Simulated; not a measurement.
# Se4Hf2Tl2, PBEsol: a self-consistent calculation at fixed positions

Program: an electronic-structure code (development build), plane waves with its own PAW datasets. The cell is a known structure type with other elements put in, then strained and with its atoms displaced. It was generated, and needn't be a real material.

## Input

Lengths are in Å, energies in eV and positions fractional. Keys for the starting density, mixing and convergence are left out.

```yaml
crystal:
  lattice:
    - [4.015637, 0.111389, 0.091339]
    - [0.119917, 4.447231, 0.006932]
    - [0.262218, 0.018484, 12.067778]
  atoms:
    - { symbol: Se, position: [0.008503, 0.490859, 0.267966] }
    - { symbol: Se, position: [0.499989, 0.499088, 0.77462] }
    - { symbol: Se, position: [0.00378, 0.495093, 0.72648] }
    - { symbol: Se, position: [0.493989, 0.495794, 0.23247] }
    - { symbol: Hf, position: [0.00114, 0.007902, 0.002824] }
    - { symbol: Hf, position: [0.485522, 0.014227, 0.502391] }
    - { symbol: Tl, position: [0.494651, 0.495373, 0.002519] }
    - { symbol: Tl, position: [0.987901, 0.489171, 0.50046] }
kpoints:
  mp_grid: { grid: [5, 4, 2], shift: [0.5, 0.5, 0.5] }
magnetization:
  spin_polarized: false
scf:
  occupations: { method: fermi_dirac }
  lower_state_search: "off"
hamiltonian:
  pseudopotentials: { kind: paw }
  xc: pbesol
basis:
  ecutwfc: 420
```

## Result

- Free energy: -75472.5367 eV per cell, -9434.0671 eV per atom (its zero depends on the PAW datasets)
- Energy extrapolated to zero smearing: -75472.3861 eV per cell
- Valence electrons: 142
- k-points at the start of the run: 20
- Spin: not polarised

Electrons near each atom are the smooth valence density's integral over a sphere (radii in Å: Se 1.40, Hf 1.40, Tl 1.40). The spheres may overlap, only waves up to 11 Å⁻¹ are summed, and the values aren't ionic charges.

| Atom | Electrons |
|---|---|
| Se 1 | 15.81 |
| Se 2 | 15.68 |
| Se 3 | 15.68 |
| Se 4 | 15.82 |
| Hf 5 | 23.64 |
| Hf 6 | 23.65 |
| Tl 7 | 11.54 |
| Tl 8 | 11.54 |

Long-wave Fourier components of the smooth valence density, as its integral over the cell times exp(-iG·r), in electrons:

| h k l | d, Å | Re | Im |
|---|---|---|---|
| 0 0 1 | 12.059 | 0.06 | -0.39 |
| 0 0 2 | 6.029 | 12.7 | -1.65 |
| 0 1 0 | 4.442 | -29.8 | -5.43 |
| 0 1 1 | 4.170 | -0.61 | 1.44 |
| 0 1 -1 | 4.167 | 0.58 | 1.09 |
| 0 0 3 | 4.020 | -0.15 | 0.59 |
| 1 0 0 | 4.008 | 0.05 | -3.03 |
| 1 0 1 | 3.855 | 14.6 | 0.30 |
| 1 0 -1 | 3.754 | 16.2 | 1.22 |
| 0 1 2 | 3.579 | 67.8 | -3.23 |
| 0 1 -2 | 3.574 | 68.0 | -0.90 |
| 1 0 2 | 3.408 | -0.06 | -1.89 |
| 1 0 -2 | 3.272 | 0.13 | 1.47 |
| 1 1 0 | 3.060 | 0.01 | -0.93 |

This state isn't known to be the ground state.
